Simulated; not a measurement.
# HoP2Mn2, PBE: a self-consistent calculation at fixed positions

Program: an electronic-structure code (development build), plane waves with its own PAW datasets. The cell is a known structure type with other elements put in, then strained and with its atoms displaced. It was generated, and needn't be a real material.

## Input

Lengths are in Å, energies in eV and positions fractional. Keys for the starting density, mixing and convergence are left out.

```yaml
crystal:
  lattice:
    - [1.972174, 3.38708, 0.011522]
    - [-1.956272, 3.377899, 0.001642]
    - [0.016774, 0.012904, 6.658282]
  atoms:
    - { symbol: Ho, position: [0.987089, 0.994591, 0.000914] }
    - { symbol: P, position: [0.345861, 0.287102, 0.268777] }
    - { symbol: P, position: [0.659791, 0.672695, 0.782444] }
    - { symbol: Mn, position: [0.312295, 0.335363, 0.62068] }
    - { symbol: Mn, position: [0.685698, 0.609664, 0.381166] }
kpoints:
  mp_grid: { grid: [5, 5, 3], shift: [0.5, 0.0, 0.5] }
magnetization:
  spin_polarized: false
scf:
  occupations: { method: fermi_dirac }
  lower_state_search: "off"
hamiltonian:
  pseudopotentials: { kind: paw }
  xc: pbe
basis:
  ecutwfc: 420
```

## Result

- Free energy: -20628.4775 eV per cell, -4125.6955 eV per atom (its zero depends on the PAW datasets)
- Energy extrapolated to zero smearing: -20628.0443 eV per cell
- Valence electrons: 61
- k-points at the start of the run: 38
- Spin: not polarised

Electrons near each atom are the smooth valence density's integral over a sphere (radii in Å: Ho 1.40, P 1.39, Mn 1.40). The spheres may overlap, only waves up to 11 Å⁻¹ are summed, and the values aren't ionic charges.

| Atom | Electrons |
|---|---|
| Ho 1 | 19.07 |
| P 2 | 4.83 |
| P 3 | 4.70 |
| Mn 4 | 14.47 |
| Mn 5 | 14.53 |

Long-wave Fourier components of the smooth valence density, as its integral over the cell times exp(-iG·r), in electrons:

| h k l | d, Å | Re | Im |
|---|---|---|---|
| 0 0 1 | 6.658 | -0.93 | -0.04 |
| 1 0 0 | 3.404 | 3.51 | 1.20 |
| 0 1 0 | 3.390 | -1.22 | -2.20 |
| 1 1 0 | 3.382 | 2.13 | -0.39 |
| 0 0 2 | 3.329 | 11.8 | 1.24 |
| 1 0 1 | 3.039 | 29.6 | 1.65 |
| 0 1 -1 | 3.024 | 15.9 | 1.33 |
| 1 0 -1 | 3.023 | 9.16 | 1.53 |
| 1 1 1 | 3.020 | 10.5 | 0.29 |
| 0 1 1 | 3.018 | 30.6 | 3.99 |
| 1 1 -1 | 3.011 | 29.8 | 4.40 |
| 1 0 2 | 2.388 | -4.49 | 0.56 |
| 0 1 -2 | 2.378 | 24.3 | 3.18 |
| 1 1 2 | 2.377 | 27.2 | 3.43 |

This state isn't known to be the ground state.
